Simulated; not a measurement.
# Os2LuSi2, PBE: a self-consistent calculation at fixed positions

Program: an electronic-structure code (development build), plane waves with its own PAW datasets. The cell is strained, with displaced atoms. It was generated, and needn't be a real material.

## Input

Lengths are in Å, energies in eV and positions fractional. Keys for the starting density, mixing and convergence are left out.

```yaml
crystal:
  lattice:
    - [0.013526, 4.167101, -0.004266]
    - [4.153079, 0.013526, 0.001963]
    - [2.081021, 2.09527, -4.851262]
  atoms:
    - { symbol: Os, position: [0.769017, 0.234583, 0.525339] }
    - { symbol: Os, position: [0.245566, 0.751026, 0.491053] }
    - { symbol: Lu, position: [0.035043, 0.996152, 0.995096] }
    - { symbol: Si, position: [0.387183, 0.340171, 0.239813] }
    - { symbol: Si, position: [0.641476, 0.62167, 0.763009] }
kpoints:
  mp_grid: { grid: [5, 5, 4], shift: [0.0, 0.0, 0.0] }
magnetization:
  spin_polarized: false
scf:
  occupations: { method: fermi_dirac }
  lower_state_search: "off"
hamiltonian:
  pseudopotentials: { kind: paw }
  xc: pbe
basis:
  ecutwfc: 420
```

## Result

- Free energy: -38775.9313 eV per cell, -7755.1863 eV per atom (its zero depends on the PAW datasets)
- Energy extrapolated to zero smearing: -38775.8800 eV per cell
- Valence electrons: 65
- k-points at the start of the run: 51
- Spin: not polarised

Electrons near each atom are the smooth valence density's integral over a sphere (radii in Å: Os 1.40, Lu 1.40, Si 1.40). The spheres may overlap, only waves up to 11 Å⁻¹ are summed, and the values aren't ionic charges.

| Atom | Electrons |
|---|---|
| Os 1 | 15.07 |
| Os 2 | 15.09 |
| Lu 3 | 22.83 |
| Si 4 | 4.06 |
| Si 5 | 4.15 |

Long-wave Fourier components of the smooth valence density, as its integral over the cell times exp(-iG·r), in electrons:

| h k l | d, Å | Re | Im |
|---|---|---|---|
| 0 0 1 | 4.850 | -3.91 | 1.97 |
| 1 0 1 | 3.832 | 12.1 | -2.99 |
| 1 0 0 | 3.826 | 18.0 | -4.09 |
| 0 1 0 | 3.819 | 18.3 | 0.24 |
| 0 1 1 | 3.817 | 17.6 | 0.72 |
| 1 1 1 | 2.951 | 1.07 | -1.82 |
| 1 -1 0 | 2.932 | 0.85 | -2.96 |
| 1 0 2 | 2.557 | 20.3 | -3.17 |
| 0 1 -1 | 2.553 | 13.9 | -0.21 |
| 1 0 -1 | 2.552 | 16.3 | -3.90 |
| 0 1 2 | 2.550 | 13.5 | 1.54 |
| 1 1 2 | 2.522 | 29.7 | -3.54 |
| 1 1 0 | 2.520 | 29.6 | -3.01 |
| 1 -1 1 | 2.511 | 29.0 | -5.24 |

This state isn't known to be the ground state.
